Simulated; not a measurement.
# Rh4Ba2B4, r2SCAN: a self-consistent calculation at fixed positions

Program: an electronic-structure code (development build), plane waves with its own PAW datasets. The cell is a slab in vacuum. It was generated, and needn't be a real material.

## Input

Lengths are in Å, energies in eV and positions fractional. Keys for the starting density, mixing and convergence are left out.

```yaml
crystal:
  lattice:
    - [3.912432, 0.0, 0.0]
    - [-0.240595, -3.952421, 0.0]
    - [0.0, 0.0, 23.555734]
  atoms:
    - { symbol: Rh, position: [0.676403, 0.136807, 0.160772] }
    - { symbol: Rh, position: [0.249414, 0.664246, 0.403945] }
    - { symbol: Rh, position: [0.147206, 0.624814, 0.157525] }
    - { symbol: Rh, position: [0.747725, 0.190405, 0.400889] }
    - { symbol: Ba, position: [0.14109, 0.094054, 0.040741] }
    - { symbol: Ba, position: [0.687812, 0.652044, 0.279439] }
    - { symbol: B, position: [0.60704, 0.604831, 0.13244] }
    - { symbol: B, position: [0.20863, 0.176162, 0.360427] }
    - { symbol: B, position: [0.155908, 0.138093, 0.193908] }
    - { symbol: B, position: [0.717331, 0.679507, 0.434575] }
kpoints:
  mp_grid: { grid: [5, 5, 1], shift: [0.5, 0.5, 0.0] }
magnetization:
  spin_polarized: false
scf:
  occupations: { method: cold, width: 0.0115 }
  lower_state_search: "off"
hamiltonian:
  pseudopotentials: { kind: paw }
  xc: r2scan
basis:
  ecutwfc: 500
```

## Result

- Free energy: -38218.4111 eV per cell, -3821.8411 eV per atom (its zero depends on the PAW datasets)
- Energy extrapolated to zero smearing: -38218.4112 eV per cell
- Valence electrons: 100
- k-points at the start of the run: 13
- Spin: not polarised

Electrons near each atom are the smooth valence density's integral over a sphere (radii in Å: Rh 1.40, Ba 1.40, B 1.15). The spheres may overlap, only waves up to 11 Å⁻¹ are summed, and the values aren't ionic charges.

| Atom | Electrons |
|---|---|
| Rh 1 | 16.78 |
| Rh 2 | 16.59 |
| Rh 3 | 16.82 |
| Rh 4 | 16.58 |
| Ba 5 | 7.36 |
| Ba 6 | 7.38 |
| B 7 | 3.20 |
| B 8 | 2.77 |
| B 9 | 2.94 |
| B 10 | 2.93 |

Long-wave Fourier components of the smooth valence density, as its integral over the cell times exp(-iG·r), in electrons:

| h k l | d, Å | Re | Im |
|---|---|---|---|
| 0 0 1 | 23.556 | -3.37 | -68.3 |
| 0 0 2 | 11.778 | -4.17 | -0.01 |
| 0 0 3 | 7.852 | -15.7 | -37.8 |
| 0 0 4 | 5.889 | -38.1 | 34.8 |
| 0 0 5 | 4.711 | 35.1 | 17.5 |
| 0 1 0 | 3.952 | -1.65 | -0.58 |
| 0 0 6 | 3.926 | 1.52 | -6.88 |
| 1 0 0 | 3.905 | 2.72 | 1.62 |
| 0 1 1 | 3.898 | 5.88 | -0.14 |
| 0 1 -1 | 3.898 | 4.30 | -5.97 |
| 1 0 1 | 3.853 | 7.61 | -4.57 |
| 1 0 -1 | 3.853 | 0.39 | -3.44 |
| 0 1 2 | 3.747 | 2.14 | -5.81 |
| 0 1 -2 | 3.747 | 5.19 | 0.04 |

This state isn't known to be the ground state.
